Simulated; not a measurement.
# Ir4Lu4GeSi3, PBE: a self-consistent calculation at fixed positions

Program: an electronic-structure code (development build), plane waves with its own PAW datasets. The cell is a crystal's, with a point defect. It was generated, and needn't be a real material.

## Input

Lengths are in Å, energies in eV and positions fractional. Keys for the starting density, mixing and convergence are left out.

```yaml
crystal:
  lattice:
    - [6.56929, -0.027059, -0.109391]
    - [-0.016826, 4.110086, -0.015931]
    - [-0.12234, -0.028653, 7.47074]
  atoms:
    - { symbol: Ir, position: [0.360858, 0.235143, 0.447522] }
    - { symbol: Ir, position: [0.169193, 0.720762, 0.952829] }
    - { symbol: Ir, position: [0.821743, 0.155952, 0.079965] }
    - { symbol: Ir, position: [0.679356, 0.746603, 0.551628] }
    - { symbol: Lu, position: [0.019148, 0.185428, 0.672567] }
    - { symbol: Lu, position: [0.535692, 0.734168, 0.219402] }
    - { symbol: Lu, position: [0.521816, 0.230709, 0.802989] }
    - { symbol: Lu, position: [0.019563, 0.742582, 0.325814] }
    - { symbol: Ge, position: [0.236291, 0.261696, 0.13637] }
    - { symbol: Si, position: [0.362398, 0.731221, 0.624548] }
    - { symbol: Si, position: [0.743534, 0.299008, 0.373202] }
    - { symbol: Si, position: [0.799615, 0.794012, 0.910997] }
kpoints:
  mp_grid: { grid: [3, 5, 3], shift: [0.0, 0.5, 0.0] }
magnetization:
  spin_polarized: false
scf:
  occupations: { method: fermi_dirac, width: 0.044 }
  lower_state_search: "off"
hamiltonian:
  pseudopotentials: { kind: paw }
  xc: pbe
basis:
  ecutwfc: 420
```

## Result

- Free energy: -112880.2358 eV per cell, -9406.6863 eV per atom (its zero depends on the PAW datasets)
- Energy extrapolated to zero smearing: -112880.2195 eV per cell
- Valence electrons: 194
- k-points at the start of the run: 23
- Spin: not polarised

Electrons near each atom are the smooth valence density's integral over a sphere (radii in Å: Ir 1.40, Lu 1.40, Ge 1.40, Si 1.40). The spheres may overlap, only waves up to 11 Å⁻¹ are summed, and the values aren't ionic charges.

| Atom | Electrons |
|---|---|
| Ir 1 | 16.29 |
| Ir 2 | 16.06 |
| Ir 3 | 16.55 |
| Ir 4 | 16.45 |
| Lu 5 | 22.99 |
| Lu 6 | 23.28 |
| Lu 7 | 23.16 |
| Lu 8 | 23.14 |
| Ge 9 | 13.42 |
| Si 10 | 4.20 |
| Si 11 | 4.16 |
| Si 12 | 4.64 |

Long-wave Fourier components of the smooth valence density, as its integral over the cell times exp(-iG·r), in electrons:

| h k l | d, Å | Re | Im |
|---|---|---|---|
| 0 0 1 | 7.468 | -3.72 | -12.1 |
| 1 0 0 | 6.566 | -1.93 | -3.91 |
| 1 0 -1 | 5.014 | 1.03 | -3.27 |
| 1 0 1 | 4.852 | -5.34 | -5.41 |
| 0 1 0 | 4.110 | 12.0 | -5.44 |
| 0 0 2 | 3.734 | -20.5 | -7.91 |
| 0 1 -1 | 3.613 | -41.2 | -14.6 |
| 0 1 1 | 3.589 | 42.4 | 2.00 |
| 1 -1 0 | 3.497 | 18.7 | 2.52 |
| 1 1 0 | 3.471 | -3.85 | 10.5 |
| 1 0 -2 | 3.293 | -3.16 | 4.14 |
| 2 0 0 | 3.283 | 34.8 | -19.6 |
| 1 0 2 | 3.201 | 18.3 | -9.17 |
| 1 -1 -1 | 3.180 | -30.1 | 12.5 |

This state isn't known to be the ground state.
